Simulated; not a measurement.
# NbKF3, PBE with spin-orbit coupling: a self-consistent calculation at fixed positions

Program: an electronic-structure code (development build), plane waves with its own PAW datasets. The cell is a known structure type with other elements put in, at an estimated volume. It was generated, and needn't be a real material.

## Input

Lengths are in Å, energies in eV and positions fractional. Keys for the starting density, mixing and convergence are left out.

```yaml
crystal:
  lattice:
    - [4.391555, 0.0, 0.0]
    - [0.0, 4.391555, 0.0]
    - [0.0, 0.0, 4.391555]
  atoms:
    - { symbol: Nb, position: [0.5, 0.5, 0.5], spin: 1, spin_axis: [0.0, 0.0, 1.0] }
    - { symbol: K, position: [0.0, 0.0, 0.0] }
    - { symbol: F, position: [0.5, 0.5, 0.0] }
    - { symbol: F, position: [0.0, 0.5, 0.5] }
    - { symbol: F, position: [0.5, 0.0, 0.5] }
kpoints:
  mp_grid: { grid: [4, 4, 4], shift: [0.5, 0.5, 0.5] }
magnetization:
  noncollinear: true
  spin_orbit: true
scf:
  occupations: { method: fermi_dirac, width: 0.1 }
hamiltonian:
  pseudopotentials: { kind: paw_fr }
  xc: pbe
basis:
  ecutwfc: 420
```

## Result

- Free energy: -8518.9126 eV per cell, -1703.7825 eV per atom (its zero depends on the PAW datasets)
- Energy extrapolated to zero smearing: -8518.8938 eV per cell
- Valence electrons: 43
- k-points at the start of the run: 6
- Spin: spinor wavefunctions
- Total spin moment of the cell: about (0.0, 0.0, 3.0) μB

Electrons near each atom are the smooth valence density's integral over a sphere (radii in Å: Nb 1.40, K 1.40, F 0.96). The spheres may overlap, only waves up to 11 Å⁻¹ are summed, and the values aren't ionic charges. The spin moments are the program's own, under a smooth weight round each atom that overlaps its neighbours', so an atom can show some of a neighbour's spin and they needn't add up to the total.

| Atom | Electrons | Spin moment (x, y, z), μB |
|---|---|---|
| Nb 1 | 11.35 | 0.00, 0.00, 1.76 |
| K 2 | 7.81 | 0.00, 0.00, 0.02 |
| F 3 | 6.72 | 0.00, 0.00, 0.24 |
| F 4 | 6.72 | 0.00, 0.00, 0.24 |
| F 5 | 6.72 | 0.00, 0.00, 0.24 |

Long-wave Fourier components of the smooth valence density, as its integral over the cell times exp(-iG·r), in electrons:

| h k l | d, Å | Re | Im |
|---|---|---|---|
| 0 0 1 | 4.392 | -9.06 | 0.00 |
| 0 1 0 | 4.392 | -9.06 | 0.00 |
| 1 0 0 | 4.392 | -9.06 | 0.00 |
| 0 1 1 | 3.105 | 6.69 | 0.00 |
| 0 1 -1 | 3.105 | 6.69 | 0.00 |
| 1 0 1 | 3.105 | 6.69 | 0.00 |
| 1 0 -1 | 3.105 | 6.69 | 0.00 |
| 1 1 0 | 3.105 | 6.69 | 0.00 |
| 1 -1 0 | 3.105 | 6.69 | 0.00 |
| 1 1 1 | 2.535 | 13.4 | 0.00 |
| 1 1 -1 | 2.535 | 13.4 | 0.00 |
| 1 -1 1 | 2.535 | 13.4 | 0.00 |
| 1 -1 -1 | 2.535 | 13.4 | 0.00 |
| 0 0 2 | 2.196 | 21.1 | 0.00 |

This state isn't known to be the ground state.
